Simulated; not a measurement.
# Na4O8Co2Ge2, a composed functional: a self-consistent calculation at fixed positions

Program: an electronic-structure code (development build), plane waves with its own PAW datasets. The cell matches entry 1530341 of the Crystallography Open Database, at 0.998 times its volume per atom.

## Input

Lengths are in Å, energies in eV and positions fractional. Keys for the starting density, mixing and convergence are left out.

```yaml
crystal:
  lattice:
    - [5.321951, 0.0, 0.0]
    - [-0.001019, 7.169993, 0.0]
    - [0.0, 0.0, 5.599792]
  atoms:
    - { symbol: Na, position: [0.4842, 0.2504, 0.3212] }
    - { symbol: Na, position: [0.9842, 0.7504, 0.6788] }
    - { symbol: O, position: [0.9246, 0.2229, 0.3818] }
    - { symbol: O, position: [0.4246, 0.7229, 0.6182] }
    - { symbol: O, position: [0.4215, 0.5471, 0.1547] }
    - { symbol: O, position: [0.9215, 0.0471, 0.8453] }
    - { symbol: O, position: [0.3664, 0.9518, 0.2047] }
    - { symbol: O, position: [0.8664, 0.4518, 0.7953] }
    - { symbol: Na, position: [0.9967, 0.4862, 0.1804] }
    - { symbol: Na, position: [0.4967, 0.9862, 0.8196] }
    - { symbol: Co, position: [0.0, 0.0, 0.1855] }
    - { symbol: Co, position: [0.5, 0.5, 0.8145] }
    - { symbol: O, position: [0.8346, 0.7733, 0.2925] }
    - { symbol: O, position: [0.3346, 0.2733, 0.7075] }
    - { symbol: Ge, position: [0.0061, 0.2451, 0.6845] }
    - { symbol: Ge, position: [0.5061, 0.7451, 0.3155] }
kpoints:
  mp_grid: { grid: [4, 3, 3], shift: [0.0, 0.5, 0.5] }
magnetization:
  spin_polarized: false
scf:
  occupations: { method: fermi_dirac }
  lower_state_search: "off"
hamiltonian:
  pseudopotentials: { kind: paw }
  xc: { exchange: r2scan, correlation: pbe }
basis:
  ecutwfc: 500
```

## Result

- Free energy: -29372.1043 eV per cell, -1835.7565 eV per atom (its zero depends on the PAW datasets)
- Energy extrapolated to zero smearing: -29371.8868 eV per cell
- Valence electrons: 146
- k-points at the start of the run: 14
- Spin: not polarised

Electrons near each atom are the smooth valence density's integral over a sphere (radii in Å: Na 1.40, O 0.95, Co 1.39, Ge 1.40). The spheres may overlap, only waves up to 11 Å⁻¹ are summed, and the values aren't ionic charges.

| Atom | Electrons |
|---|---|
| Na 1 | 8.37 |
| Na 2 | 8.37 |
| O 3 | 5.79 |
| O 4 | 5.79 |
| O 5 | 5.80 |
| O 6 | 5.80 |
| O 7 | 5.77 |
| O 8 | 5.77 |
| Na 9 | 8.46 |
| Na 10 | 8.46 |
| Co 11 | 16.75 |
| Co 12 | 16.75 |
| O 13 | 5.80 |
| O 14 | 5.80 |
| Ge 15 | 15.01 |
| Ge 16 | 15.01 |

Long-wave Fourier components of the smooth valence density, as its integral over the cell times exp(-iG·r), in electrons:

| h k l | d, Å | Re | Im |
|---|---|---|---|
| 0 0 1 | 5.600 | 0.41 | 0.00 |
| 0 1 1 | 4.413 | 14.5 | -16.3 |
| 0 1 -1 | 4.413 | -14.5 | 16.3 |
| 1 -1 0 | 4.274 | 21.7 | 16.4 |
| 1 1 0 | 4.273 | 16.1 | -18.4 |
| 1 0 1 | 3.858 | 0.06 | -3.20 |
| 1 0 -1 | 3.858 | -0.06 | 3.20 |
| 0 2 0 | 3.585 | 3.72 | 0.84 |
| 1 -1 1 | 3.397 | 4.51 | -5.01 |
| 1 -1 -1 | 3.397 | 4.51 | -5.01 |
| 1 1 1 | 3.397 | 7.07 | 4.03 |
| 1 1 -1 | 3.397 | 7.07 | 4.03 |
| 0 2 1 | 3.019 | 44.1 | 1.52 |
| 0 2 -1 | 3.019 | 44.1 | 1.52 |

This state isn't known to be the ground state.
